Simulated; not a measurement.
# K3Ag3As2, PBE: a self-consistent calculation at fixed positions

Program: an electronic-structure code (development build), plane waves with its own PAW datasets. The cell is a slab in vacuum. It was generated, and needn't be a real material.

## Input

Lengths are in Å, energies in eV and positions fractional. Keys for the starting density, mixing and convergence are left out.

```yaml
crystal:
  lattice:
    - [6.042841, 0.0, 0.0]
    - [-3.104287, -7.340867, 0.0]
    - [0.0, 0.0, 16.221167]
  atoms:
    - { symbol: K, position: [0.661763, 0.454794, 0.098389] }
    - { symbol: Ag, position: [0.147527, 0.9434, 0.11405] }
    - { symbol: Ag, position: [0.797779, 0.865856, 0.269026] }
    - { symbol: Ag, position: [0.644293, 0.933504, 0.093224] }
    - { symbol: K, position: [0.474951, 0.102194, 0.285961] }
    - { symbol: K, position: [0.233667, 0.61886, 0.22811] }
    - { symbol: As, position: [0.035011, 0.181273, 0.181639] }
    - { symbol: As, position: [0.24919, 0.71456, 0.017577] }
kpoints:
  mp_grid: { grid: [3, 3, 1], shift: [0.0, 0.5, 0.0] }
magnetization:
  spin_polarized: false
scf:
  occupations: { method: fermi_dirac }
  lower_state_search: "off"
hamiltonian:
  pseudopotentials: { kind: paw }
  xc: pbe
basis:
  ecutwfc: 420
```

## Result

- Free energy: -37096.5388 eV per cell, -4637.0673 eV per atom (its zero depends on the PAW datasets)
- Energy extrapolated to zero smearing: -37096.4543 eV per cell
- Valence electrons: 114
- k-points at the start of the run: 5
- Spin: not polarised

Electrons near each atom are the smooth valence density's integral over a sphere (radii in Å: K 1.40, Ag 1.40, As 1.40). The spheres may overlap, only waves up to 11 Å⁻¹ are summed, and the values aren't ionic charges.

| Atom | Electrons |
|---|---|
| K 1 | 7.79 |
| Ag 2 | 18.06 |
| Ag 3 | 17.95 |
| Ag 4 | 17.96 |
| K 5 | 7.82 |
| K 6 | 7.84 |
| As 7 | 13.92 |
| As 8 | 13.78 |

Long-wave Fourier components of the smooth valence density, as its integral over the cell times exp(-iG·r), in electrons:

| h k l | d, Å | Re | Im |
|---|---|---|---|
| 0 0 1 | 16.221 | 54.9 | -78.4 |
| 0 0 2 | 8.111 | -15.8 | -50.1 |
| 0 1 0 | 7.341 | 40.2 | 26.0 |
| 0 1 1 | 6.688 | 25.7 | -15.0 |
| 0 1 -1 | 6.688 | 5.08 | 49.1 |
| 1 -1 0 | 5.610 | 2.58 | 13.4 |
| 1 0 0 | 5.566 | 7.63 | -2.57 |
| 0 1 2 | 5.443 | -7.57 | -9.54 |
| 0 1 -2 | 5.443 | -15.6 | 30.2 |
| 0 0 3 | 5.407 | -7.08 | -9.84 |
| 1 -1 1 | 5.302 | 1.68 | -8.69 |
| 1 -1 -1 | 5.302 | -20.1 | 16.6 |
| 1 0 1 | 5.264 | 7.95 | -20.2 |
| 1 0 -1 | 5.264 | -3.14 | -1.97 |

This state isn't known to be the ground state.
